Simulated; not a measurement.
# HoAs, PBE with spin-orbit coupling: a self-consistent calculation at fixed positions

Program: an electronic-structure code (development build), plane waves with its own PAW datasets. The cell is a known structure type with other elements put in, then strained and with its atoms displaced. It was generated, and needn't be a real material.

## Input

Lengths are in Å, energies in eV and positions fractional. Keys for the starting density, mixing and convergence are left out.

```yaml
crystal:
  lattice:
    - [-0.041607, 2.964411, 2.941468]
    - [2.886675, 0.054589, 2.845272]
    - [2.886488, 2.868027, 0.054776]
  atoms:
    - { symbol: Ho, position: [0.952198, 0.019247, 0.038257], spin: 4, spin_axis: [0.70931, 0.70477, 0.01346] }
    - { symbol: As, position: [0.531788, 0.474371, 0.487431] }
kpoints:
  mp_grid: { grid: [5, 6, 6], shift: [0.5, 0.0, 0.0] }
magnetization:
  noncollinear: true
  spin_orbit: true
scf:
  occupations: { method: fermi_dirac, width: 0.0173 }
hamiltonian:
  pseudopotentials: { kind: paw_fr }
  xc: pbe
basis:
  ecutwfc: 420
```

## Result

- Free energy: -16191.1897 eV per cell, -8095.5948 eV per atom (its zero depends on the PAW datasets)
- Energy extrapolated to zero smearing: -16191.1881 eV per cell
- Valence electrons: 36
- k-points at the start of the run: 180
- Spin: spinor wavefunctions
- Total spin moment of the cell: about (2.2, -1.5, -2.5) μB

Electrons near each atom are the smooth valence density's integral over a sphere (radii in Å: Ho 1.40, As 1.40). The spheres may overlap, only waves up to 11 Å⁻¹ are summed, and the values aren't ionic charges. The spin moments are the program's own, under a smooth weight round each atom that overlaps its neighbours', so an atom can show some of a neighbour's spin and they needn't add up to the total.

| Atom | Electrons | Spin moment (x, y, z), μB |
|---|---|---|
| Ho 1 | 18.87 | 2.13, -1.40, -2.34 |
| As 2 | 14.28 | 0.01, -0.01, -0.02 |

Long-wave Fourier components of the smooth valence density, as its integral over the cell times exp(-iG·r), in electrons:

| h k l | d, Å | Re | Im |
|---|---|---|---|
| 1 0 0 | 3.424 | 3.18 | 6.54 |
| 1 1 1 | 3.360 | 3.56 | -1.32 |
| 0 0 1 | 3.274 | 3.15 | -4.25 |
| 0 1 0 | 3.274 | 3.56 | -3.45 |
| 0 1 1 | 2.907 | 21.9 | -2.26 |
| 1 0 1 | 2.886 | 22.8 | -0.41 |
| 1 1 0 | 2.863 | 22.6 | 1.93 |
| 2 1 1 | 2.088 | 16.8 | 1.14 |
| 1 -1 0 | 2.062 | 15.7 | 1.35 |
| 1 0 -1 | 2.054 | 15.3 | 2.93 |
| 1 1 2 | 2.034 | 16.2 | -1.96 |
| 1 2 1 | 2.026 | 16.3 | -0.27 |
| 0 1 -1 | 1.981 | 16.2 | 1.67 |
| 2 0 1 | 1.775 | 1.58 | 4.80 |

This state isn't known to be the ground state. An open f shell has many self-consistent states, and a run often ends in a higher one.
